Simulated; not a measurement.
# BiRb3, PBE: a self-consistent calculation at fixed positions

Program: an electronic-structure code (development build), plane waves with its own PAW datasets. The system is an isolated atom, molecule or cluster in a periodic box.

## Input

Lengths are in Å, energies in eV and positions fractional. Keys for the starting density, mixing and convergence are left out.

```yaml
crystal:
  lattice:
    - [11.442504, 0.0, 0.0]
    - [0.0, 11.677982, 0.0]
    - [0.0, 0.0, 11.699488]
  atoms:
    - { symbol: Bi, position: [0.605389579, 0.430386629, 0.611713819], spin: 0.5 }
    - { symbol: Rb, position: [0.374952949, 0.361567906, 0.600471849], spin: 0.5 }
    - { symbol: Rb, position: [0.532950835, 0.642336594, 0.554182623], spin: 0.5 }
    - { symbol: Rb, position: [0.625047051, 0.357663406, 0.388286181], spin: 0.5 }
kpoints:
  mp_grid: { grid: [1, 1, 1], shift: [0.0, 0.0, 0.0] }
magnetization:
  spin_polarized: true
scf:
  occupations: { method: fermi_dirac }
hamiltonian:
  pseudopotentials: { kind: paw }
  xc: pbe
basis:
  ecutwfc: 420
```

## Result

- Free energy: -22194.0648 eV per cell, -5548.5162 eV per atom (its zero depends on the PAW datasets)
- Energy extrapolated to zero smearing: -22194.0269 eV per cell
- Valence electrons: 42
- k-points at the start of the run: 1
- Spin: collinear, with every site's spin moment under 0.01 μB

Electrons near each atom are the smooth valence density's integral over a sphere (radii in Å: Bi 1.40, Rb 1.40). The spheres may overlap, only waves up to 11 Å⁻¹ are summed, and the values aren't ionic charges.

| Atom | Electrons |
|---|---|
| Bi 1 | 13.15 |
| Rb 2 | 7.56 |
| Rb 3 | 7.58 |
| Rb 4 | 7.56 |

Long-wave Fourier components of the smooth valence density, as its integral over the cell times exp(-iG·r), in electrons:

| h k l | d, Å | Re | Im |
|---|---|---|---|
| 0 0 1 | 11.700 | -32.1 | 12.0 |
| 0 1 0 | 11.678 | -29.2 | -12.6 |
| 1 0 0 | 11.443 | -31.4 | 10.9 |
| 0 1 1 | 8.265 | 23.7 | -1.45 |
| 0 1 -1 | 8.265 | 20.7 | 18.0 |
| 1 0 1 | 8.180 | 24.8 | -17.3 |
| 1 0 -1 | 8.180 | 23.7 | 1.53 |
| 1 1 0 | 8.173 | 24.4 | -1.51 |
| 1 -1 0 | 8.173 | 19.3 | -16.1 |
| 1 1 1 | 6.700 | -17.9 | 6.48 |
| 1 1 -1 | 6.700 | -18.5 | -2.57 |
| 1 -1 1 | 6.700 | -13.4 | 21.5 |
| 1 -1 -1 | 6.700 | -17.2 | 0.22 |
| 0 0 2 | 5.850 | 10.9 | -16.8 |

This state isn't known to be the ground state.
